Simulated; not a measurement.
# Ti5N5S2Gd2, PBE: a self-consistent calculation at fixed positions

Program: an electronic-structure code (development build), plane waves with its own PAW datasets. The cell is a stack of two films. It was generated, and needn't be a real material.

## Input

Lengths are in Å, energies in eV and positions fractional. Keys for the starting density, mixing and convergence are left out.

```yaml
crystal:
  lattice:
    - [3.544501, -0.063573, -0.041508]
    - [1.827305, -3.016703, -0.048361]
    - [-0.226174, 0.173698, 18.412751]
  atoms:
    - { symbol: Ti, position: [0.255279, 0.029679, 0.025578] }
    - { symbol: Ti, position: [0.597478, 0.349154, 0.116195] }
    - { symbol: Ti, position: [0.967654, 0.673928, 0.215582] }
    - { symbol: Ti, position: [0.301173, 0.986952, 0.308996] }
    - { symbol: Ti, position: [0.612948, 0.362353, 0.405752] }
    - { symbol: "N", position: [0.9668, 0.654597, 0.070118] }
    - { symbol: "N", position: [0.259842, 0.033202, 0.170989] }
    - { symbol: "N", position: [0.595703, 0.373671, 0.263351] }
    - { symbol: "N", position: [0.944264, 0.652979, 0.357766] }
    - { symbol: "N", position: [0.278086, 0.042473, 0.459142] }
    - { symbol: S, position: [0.711773, 0.996784, 0.895373] }
    - { symbol: S, position: [0.416973, 0.665672, 0.695467] }
    - { symbol: Gd, position: [0.068694, 0.324661, 0.796915] }
    - { symbol: Gd, position: [0.689182, 0.997774, 0.551012] }
kpoints:
  mp_grid: { grid: [6, 6, 1], shift: [0.5, 0.0, 0.0] }
magnetization:
  spin_polarized: false
scf:
  occupations: { method: fermi_dirac }
  lower_state_search: "off"
hamiltonian:
  pseudopotentials: { kind: paw }
  xc: pbe
basis:
  ecutwfc: 420
```

## Result

- Free energy: -34886.8412 eV per cell, -2491.9172 eV per atom (its zero depends on the PAW datasets)
- Energy extrapolated to zero smearing: -34885.9708 eV per cell
- Valence electrons: 133
- k-points at the start of the run: 18
- Spin: not polarised

Electrons near each atom are the smooth valence density's integral over a sphere (radii in Å: Ti 1.40, N 1.02, S 1.32, Gd 1.40). The spheres may overlap, only waves up to 11 Å⁻¹ are summed, and the values aren't ionic charges.

| Atom | Electrons |
|---|---|
| Ti 1 | 11.07 |
| Ti 2 | 11.54 |
| Ti 3 | 11.57 |
| Ti 4 | 11.63 |
| Ti 5 | 11.23 |
| N 6 | 4.93 |
| N 7 | 4.92 |
| N 8 | 4.97 |
| N 9 | 4.92 |
| N 10 | 4.80 |
| S 11 | 5.37 |
| S 12 | 5.33 |
| Gd 13 | 16.01 |
| Gd 14 | 16.01 |

Long-wave Fourier components of the smooth valence density, as its integral over the cell times exp(-iG·r), in electrons:

| h k l | d, Å | Re | Im |
|---|---|---|---|
| 0 0 1 | 18.407 | -1.52 | -23.8 |
| 0 0 2 | 9.203 | -6.94 | -0.14 |
| 0 0 3 | 6.136 | -11.6 | -10.6 |
| 0 0 4 | 4.602 | 4.70 | -22.8 |
| 0 0 5 | 3.681 | 9.59 | 3.59 |
| 1 1 0 | 3.095 | -9.06 | -1.97 |
| 0 0 6 | 3.068 | -5.14 | -7.43 |
| 1 1 -1 | 3.067 | -4.87 | -0.01 |
| 1 1 1 | 3.037 | 0.03 | -17.5 |
| 1 0 0 | 2.999 | -1.33 | -0.12 |
| 0 1 0 | 2.983 | 9.47 | -11.1 |
| 1 0 -1 | 2.965 | 11.4 | -18.6 |
| 1 1 -2 | 2.960 | -6.92 | 11.9 |
| 1 0 1 | 2.954 | 9.96 | -4.89 |

This state isn't known to be the ground state.
